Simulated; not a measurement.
# Cs3Cl6Sc, r2SCAN: a self-consistent calculation at fixed positions

Program: an electronic-structure code (development build), plane waves with its own PAW datasets. The cell matches entry 7700432 of the Crystallography Open Database, at 1.020 times its volume per atom.

## Input

Lengths are in Å, energies in eV and positions fractional. Keys for the starting density, mixing and convergence are left out.

```yaml
crystal:
  lattice:
    - [0.0, 5.599615, 5.599615]
    - [5.599615, 0.0, 5.599615]
    - [5.599615, 5.599615, 0.0]
  atoms:
    - { symbol: Cs, position: [0.25, 0.25, 0.25] }
    - { symbol: Cs, position: [0.75, 0.75, 0.75] }
    - { symbol: Cs, position: [0.5, 0.5, 0.5] }
    - { symbol: Cl, position: [0.238, 0.762, 0.762] }
    - { symbol: Cl, position: [0.762, 0.238, 0.762] }
    - { symbol: Cl, position: [0.762, 0.238, 0.238] }
    - { symbol: Cl, position: [0.238, 0.762, 0.238] }
    - { symbol: Cl, position: [0.762, 0.762, 0.238] }
    - { symbol: Cl, position: [0.238, 0.238, 0.762] }
    - { symbol: Sc, position: [0.0, 0.0, 0.0] }
kpoints:
  mp_grid: { grid: [3, 3, 3], shift: [0.0, 0.0, 0.0] }
magnetization:
  spin_polarized: false
scf:
  occupations: { method: methfessel_paxton, width: 0.1085 }
  lower_state_search: "off"
hamiltonian:
  pseudopotentials: { kind: paw }
  xc: r2scan
basis:
  ecutwfc: 500
```

## Result

- Free energy: -25721.7048 eV per cell, -2572.1705 eV per atom (its zero depends on the PAW datasets)
- Energy extrapolated to zero smearing: -25721.7048 eV per cell
- Valence electrons: 80
- k-points at the start of the run: 4
- Spin: not polarised

Electrons near each atom are the smooth valence density's integral over a sphere (radii in Å: Cs 1.40, Cl 1.28, Sc 1.40). The spheres may overlap, only waves up to 11 Å⁻¹ are summed, and the values aren't ionic charges.

| Atom | Electrons |
|---|---|
| Cs 1 | 6.66 |
| Cs 2 | 6.66 |
| Cs 3 | 6.82 |
| Cl 4 | 6.23 |
| Cl 5 | 6.23 |
| Cl 6 | 6.23 |
| Cl 7 | 6.23 |
| Cl 8 | 6.23 |
| Cl 9 | 6.23 |
| Sc 10 | 9.16 |

Long-wave Fourier components of the smooth valence density, as its integral over the cell times exp(-iG·r), in electrons:

| h k l | d, Å | Re | Im |
|---|---|---|---|
| 0 0 1 | 6.466 | 5.12 | 0.00 |
| 0 1 0 | 6.466 | 5.12 | 0.00 |
| 1 0 0 | 6.466 | 5.12 | 0.00 |
| 1 1 1 | 6.466 | 5.12 | 0.00 |
| 0 1 1 | 5.600 | 14.5 | 0.00 |
| 1 0 1 | 5.600 | 14.5 | 0.00 |
| 1 1 0 | 5.600 | 14.5 | 0.00 |
| 0 1 -1 | 3.959 | 11.8 | 0.00 |
| 1 0 -1 | 3.959 | 11.8 | 0.00 |
| 1 1 2 | 3.959 | 11.8 | 0.00 |
| 1 2 1 | 3.959 | 11.8 | 0.00 |
| 1 -1 0 | 3.959 | 11.8 | 0.00 |
| 2 1 1 | 3.959 | 11.8 | 0.00 |
| 0 1 2 | 3.377 | 2.33 | 0.00 |

This state isn't known to be the ground state.
